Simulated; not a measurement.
# Te2Au2La2O2F2, PBE: a self-consistent calculation at fixed positions

Program: an electronic-structure code (development build), plane waves with its own PAW datasets. The cell is a stack of two films. It was generated, and needn't be a real material.

## Input

Lengths are in Å, energies in eV and positions fractional. Keys for the starting density, mixing and convergence are left out.

```yaml
crystal:
  lattice:
    - [4.368376, -0.059511, 0.152806]
    - [0.081382, -5.774111, 0.10357]
    - [0.320159, -0.158683, 8.672512]
  atoms:
    - { symbol: Te, position: [0.896465, 0.664149, 0.093053] }
    - { symbol: Te, position: [0.89347, 0.157383, 0.355484] }
    - { symbol: Au, position: [0.414856, 0.932533, 0.214981] }
    - { symbol: Au, position: [0.388523, 0.42493, 0.215122] }
    - { symbol: La, position: [0.991982, 0.224415, 0.82961] }
    - { symbol: La, position: [0.509183, 0.689273, 0.57918] }
    - { symbol: O, position: [0.02557, 0.957655, 0.60014] }
    - { symbol: O, position: [0.480592, 0.970537, 0.814751] }
    - { symbol: F, position: [0.967721, 0.4686, 0.603036] }
    - { symbol: F, position: [0.528874, 0.46612, 0.8176] }
kpoints:
  mp_grid: { grid: [4, 3, 2], shift: [0.5, 0.5, 0.5] }
magnetization:
  spin_polarized: false
scf:
  occupations: { method: methfessel_paxton, width: 0.0124 }
  lower_state_search: "off"
hamiltonian:
  pseudopotentials: { kind: paw }
  xc: pbe
basis:
  ecutwfc: 420
```

## Result

- Free energy: -55517.6188 eV per cell, -5551.7619 eV per atom (its zero depends on the PAW datasets)
- Energy extrapolated to zero smearing: -55517.6188 eV per cell
- Valence electrons: 118
- k-points at the start of the run: 12
- Spin: not polarised

Electrons near each atom are the smooth valence density's integral over a sphere (radii in Å: Te 1.40, Au 1.40, La 1.40, O 0.95, F 0.96). The spheres may overlap, only waves up to 11 Å⁻¹ are summed, and the values aren't ionic charges.

| Atom | Electrons |
|---|---|
| Te 1 | 14.10 |
| Te 2 | 13.99 |
| Au 3 | 17.82 |
| Au 4 | 17.83 |
| La 5 | 8.09 |
| La 6 | 8.07 |
| O 7 | 5.50 |
| O 8 | 5.48 |
| F 9 | 6.73 |
| F 10 | 6.70 |

Long-wave Fourier components of the smooth valence density, as its integral over the cell times exp(-iG·r), in electrons:

| h k l | d, Å | Re | Im |
|---|---|---|---|
| 0 0 1 | 8.652 | 2.27 | -22.6 |
| 0 1 0 | 5.770 | -2.61 | -0.91 |
| 0 1 1 | 4.879 | -6.37 | 2.37 |
| 0 1 -1 | 4.725 | -6.66 | 9.84 |
| 1 0 0 | 4.359 | -5.30 | -0.79 |
| 0 0 2 | 4.326 | -29.8 | -14.4 |
| 1 0 1 | 4.009 | -16.3 | 6.73 |
| 1 0 -1 | 3.786 | -1.21 | -11.1 |
| 1 1 0 | 3.522 | 0.95 | -10.9 |
| 0 1 2 | 3.521 | 20.2 | 24.7 |
| 1 -1 0 | 3.436 | 1.56 | 6.68 |
| 0 1 -2 | 3.405 | -29.4 | -1.23 |
| 1 1 1 | 3.355 | -4.97 | 10.2 |
| 1 -1 1 | 3.232 | 2.09 | -13.5 |

This state isn't known to be the ground state.
